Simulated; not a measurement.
# Ag2InLa, PBE: a self-consistent calculation at fixed positions

Program: an electronic-structure code (development build), plane waves with its own PAW datasets. The cell is disordered. It was generated, and needn't be a real material.

## Input

Lengths are in Å, energies in eV and positions fractional. Keys for the starting density, mixing and convergence are left out.

```yaml
crystal:
  lattice:
    - [3.809854, 0.080537, 0.005988]
    - [-0.055016, 4.793951, -0.171598]
    - [0.193711, 0.733205, 5.103973]
  atoms:
    - { symbol: Ag, position: [0.582062, 0.569132, 0.3393] }
    - { symbol: Ag, position: [0.53481, 0.965927, 0.692453] }
    - { symbol: In, position: [0.063783, 0.417436, 0.692227] }
    - { symbol: La, position: [0.0641, 0.078432, 0.225682] }
kpoints:
  mp_grid: { grid: [5, 4, 4], shift: [0.5, 0.5, 0.5] }
magnetization:
  spin_polarized: false
scf:
  occupations: { method: fermi_dirac }
  lower_state_search: "off"
hamiltonian:
  pseudopotentials: { kind: paw }
  xc: pbe
basis:
  ecutwfc: 420
```

## Result

- Free energy: -27028.8312 eV per cell, -6757.2078 eV per atom (its zero depends on the PAW datasets)
- Energy extrapolated to zero smearing: -27028.7907 eV per cell
- Valence electrons: 62
- k-points at the start of the run: 40
- Spin: not polarised

Electrons near each atom are the smooth valence density's integral over a sphere (radii in Å: Ag 1.40, In 1.40, La 1.40). The spheres may overlap, only waves up to 11 Å⁻¹ are summed, and the values aren't ionic charges.

| Atom | Electrons |
|---|---|
| Ag 1 | 18.23 |
| Ag 2 | 18.13 |
| In 3 | 11.61 |
| La 4 | 8.31 |

Long-wave Fourier components of the smooth valence density, as the integral over the cell of the density times exp(-iG·r), in electrons:

| h k l | d, Å | Re | Im |
|---|---|---|---|
| 0 0 1 | 5.127 | -17.1 | 3.93 |
| 0 1 0 | 4.770 | -1.58 | 1.72 |
| 1 0 0 | 3.807 | -13.4 | 4.62 |
| 0 1 1 | 3.693 | 9.20 | 9.15 |
| 0 1 -1 | 3.321 | 1.14 | -14.9 |
| 1 0 1 | 3.119 | 12.5 | -3.00 |
| 1 0 -1 | 2.998 | 4.37 | -4.12 |
| 1 1 0 | 2.983 | -10.3 | -14.1 |
| 1 -1 0 | 2.968 | 0.47 | 10.5 |
| 1 1 1 | 2.696 | -6.51 | -20.0 |
| 1 -1 -1 | 2.607 | 9.36 | 22.7 |
| 0 0 2 | 2.563 | -20.6 | -2.45 |
| 1 -1 1 | 2.532 | -9.94 | -27.8 |
| 1 1 -1 | 2.474 | 11.7 | 27.2 |

This state isn't known to be the ground state.
